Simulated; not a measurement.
# Cu2F4, a composed functional: a self-consistent calculation at fixed positions

Program: an electronic-structure code (development build), plane waves with its own PAW datasets. The cell is strained, with displaced atoms. It was generated, and needn't be a real material.

## Input

Lengths are in Å, energies in eV and positions fractional. Keys for the starting density, mixing and convergence are left out.

```yaml
crystal:
  lattice:
    - [3.496636, -0.087846, 0.097316]
    - [-0.121296, 4.418153, 0.153029]
    - [0.704102, 0.139463, 4.634469]
  atoms:
    - { symbol: Cu, position: [0.983591, 0.982134, 0.012885], spin: 1.0 }
    - { symbol: Cu, position: [0.407202, 0.507703, 0.467272], spin: -1.0 }
    - { symbol: F, position: [0.936372, 0.330268, 0.33557] }
    - { symbol: F, position: [0.586343, 0.781368, 0.217014] }
    - { symbol: F, position: [0.00204, 0.711755, 0.715233] }
    - { symbol: F, position: [0.456058, 0.148827, 0.783279] }
kpoints:
  mp_grid: { grid: [5, 4, 4], shift: [0, 0, 0] }
magnetization:
  spin_polarized: true
scf:
  occupations: { method: fermi_dirac }
hamiltonian:
  pseudopotentials: { kind: paw }
  xc: { preset: r2scan0, exx: 0.071 }
basis:
  ecutwfc: 500
```

## Result

- Free energy: -16497.8178 eV per cell, -2749.6363 eV per atom (its zero depends on the PAW datasets)
- Energy extrapolated to zero smearing: -16497.8178 eV per cell
- Valence electrons: 66
- k-points at the start of the run: 42
- Spin: collinear
- Total spin moment of the cell: about 0.0 μB

Electrons near each atom are the smooth valence density's integral over a sphere (radii in Å: Cu 1.40, F 0.96). The spheres may overlap, only waves up to 11 Å⁻¹ are summed, and the values aren't ionic charges. The spin moments are the program's own, from other spheres that don't overlap.

| Atom | Electrons | Spin moment, μB |
|---|---|---|
| Cu 1 | 19.17 | 0.73 |
| Cu 2 | 19.33 | -0.74 |
| F 3 | 6.74 | -0.01 |
| F 4 | 6.96 | -0.02 |
| F 5 | 6.75 | 0.04 |
| F 6 | 6.73 | 0.03 |

Long-wave Fourier components of the smooth valence density, as its integral over the cell times exp(-iG·r), in electrons:

| h k l | d, Å | Re | Im |
|---|---|---|---|
| 0 0 1 | 4.604 | -1.73 | -3.86 |
| 0 1 0 | 4.406 | 0.34 | 4.32 |
| 1 0 0 | 3.437 | 3.05 | -3.13 |
| 0 1 1 | 3.301 | 32.5 | 7.67 |
| 0 1 -1 | 3.077 | 30.6 | -2.58 |
| 1 0 1 | 3.029 | 24.8 | 10.1 |
| 1 -1 0 | 2.797 | 19.6 | 6.26 |
| 1 1 0 | 2.631 | 15.7 | 9.02 |
| 1 0 -1 | 2.543 | 14.6 | 6.19 |
| 1 -1 1 | 2.507 | 22.8 | -12.8 |
| 1 1 1 | 2.485 | -12.9 | -6.89 |
| 0 0 2 | 2.302 | 9.20 | 5.12 |
| 1 -1 -1 | 2.289 | -12.0 | -3.67 |
| 0 2 0 | 2.203 | 12.5 | 0.73 |

This state isn't known to be the ground state.
